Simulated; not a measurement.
# Bi5Ca, a composed functional: a self-consistent calculation at fixed positions

Program: an electronic-structure code (development build), plane waves with its own PAW datasets. The cell is a slab in vacuum. It was generated, and needn't be a real material.

## Input

Lengths are in Å, energies in eV and positions fractional. Keys for the starting density, mixing and convergence are left out.

```yaml
crystal:
  lattice:
    - [6.28383, 0.0, 0.0]
    - [3.092526, -5.501589, 0.0]
    - [0.0, 0.0, 13.595611]
  atoms:
    - { symbol: Bi, position: [0.543724, 0.509489, 0.304214] }
    - { symbol: Ca, position: [0.20085, 0.19405, 0.207394] }
    - { symbol: Bi, position: [0.689129, 0.678202, 0.063078] }
    - { symbol: Bi, position: [0.191064, 0.690234, 0.068627] }
    - { symbol: Bi, position: [0.709414, 0.167486, 0.057365] }
    - { symbol: Bi, position: [0.874591, 0.835325, 0.253533] }
kpoints:
  mp_grid: { grid: [4, 3, 1], shift: [0.0, 0.0, 0.0] }
magnetization:
  spin_polarized: false
scf:
  occupations: { method: gaussian, width: 0.2113 }
  lower_state_search: "off"
hamiltonian:
  pseudopotentials: { kind: paw }
  xc: { exchange: { rpw86: 0.18, b88: 0.82 }, correlation: lyp }
basis:
  ecutwfc: 420
```

## Result

- Free energy: -63987.6224 eV per cell, -10664.6037 eV per atom (its zero depends on the PAW datasets)
- Energy extrapolated to zero smearing: -63987.5315 eV per cell
- Valence electrons: 85
- k-points at the start of the run: 7
- Spin: not polarised

Electrons near each atom are the smooth valence density's integral over a sphere (radii in Å: Bi 1.40, Ca 1.40). The spheres may overlap, only waves up to 11 Å⁻¹ are summed, and the values aren't ionic charges.

| Atom | Electrons |
|---|---|
| Bi 1 | 12.74 |
| Ca 2 | 8.32 |
| Bi 3 | 12.86 |
| Bi 4 | 12.89 |
| Bi 5 | 12.85 |
| Bi 6 | 12.80 |

Long-wave Fourier components of the smooth valence density, as its integral over the cell times exp(-iG·r), in electrons:

| h k l | d, Å | Re | Im |
|---|---|---|---|
| 0 0 1 | 13.596 | 37.3 | -54.0 |
| 0 0 2 | 6.798 | -3.08 | -23.2 |
| 0 1 0 | 5.502 | -6.94 | 15.3 |
| 1 0 0 | 5.478 | -3.89 | 15.9 |
| 1 1 0 | 5.436 | 11.5 | 10.5 |
| 0 1 1 | 5.100 | 10.1 | 12.0 |
| 0 1 -1 | 5.100 | -7.51 | 3.42 |
| 1 0 1 | 5.081 | 9.14 | 8.57 |
| 1 0 -1 | 5.081 | -6.56 | 6.32 |
| 1 1 1 | 5.047 | 9.09 | 1.45 |
| 1 1 -1 | 5.047 | -2.88 | 11.9 |
| 0 0 3 | 4.532 | 17.1 | -8.70 |
| 0 1 2 | 4.277 | 3.05 | -2.63 |
| 0 1 -2 | 4.277 | -5.07 | 7.16 |

This state isn't known to be the ground state.
